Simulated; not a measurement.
# AlAg, a composed functional: a self-consistent calculation at fixed positions

Program: an electronic-structure code (development build), plane waves with its own PAW datasets. The cell is a known structure type with other elements put in, then strained and with its atoms displaced. It was generated, and needn't be a real material.

## Input

Lengths are in Å, energies in eV and positions fractional. Keys for the starting density, mixing and convergence are left out.

```yaml
crystal:
  lattice:
    - [3.092134, -0.004787, -0.007198]
    - [-0.004787, 3.094321, -0.016097]
    - [-0.00811, -0.018136, 3.452045]
  atoms:
    - { symbol: Al, position: [0.973552, 0.041871, 0.027507] }
    - { symbol: Ag, position: [0.469013, 0.569762, 0.524047] }
kpoints:
  mp_grid: { grid: [6, 6, 5], shift: [0.5, 0.5, 0.0] }
magnetization:
  spin_polarized: false
scf:
  occupations: { method: fermi_dirac }
  lower_state_search: "off"
hamiltonian:
  pseudopotentials: { kind: paw }
  xc:
    exchange: { pbe: { weight: 1.0, kappa: 1.251, mu: 0.1602 } }
    correlation: lda
basis:
  ecutwfc: 420
```

## Result

- Free energy: -8142.3955 eV per cell, -4071.1978 eV per atom (its zero depends on the PAW datasets)
- Energy extrapolated to zero smearing: -8142.3810 eV per cell
- Valence electrons: 22
- k-points at the start of the run: 90
- Spin: not polarised

Electrons near each atom are the smooth valence density's integral over a sphere (radii in Å: Al 1.40, Ag 1.40). The spheres may overlap, only waves up to 11 Å⁻¹ are summed, and the values aren't ionic charges.

| Atom | Electrons |
|---|---|
| Al 1 | 2.05 |
| Ag 2 | 18.25 |

Long-wave Fourier components of the smooth valence density, as its integral over the cell times exp(-iG·r), in electrons:

| h k l | d, Å | Re | Im |
|---|---|---|---|
| 0 0 1 | 3.452 | -12.9 | 1.94 |
| 0 1 0 | 3.094 | -11.2 | 5.36 |
| 1 0 0 | 3.092 | -12.1 | -2.41 |
| 0 1 -1 | 2.316 | 9.57 | -2.83 |
| 1 0 -1 | 2.309 | 9.35 | 3.37 |
| 1 0 1 | 2.298 | 9.86 | 0.43 |
| 0 1 1 | 2.292 | 8.17 | -5.47 |
| 1 -1 0 | 2.191 | 7.47 | 5.50 |
| 1 1 0 | 2.184 | 8.96 | -2.24 |
| 1 1 -1 | 1.855 | -7.58 | 0.68 |
| 1 -1 1 | 1.853 | -6.75 | -3.49 |
| 1 -1 -1 | 1.846 | -5.37 | -5.32 |
| 1 1 1 | 1.837 | -6.94 | 2.87 |
| 0 0 2 | 1.726 | 6.18 | -1.92 |

This state isn't known to be the ground state.
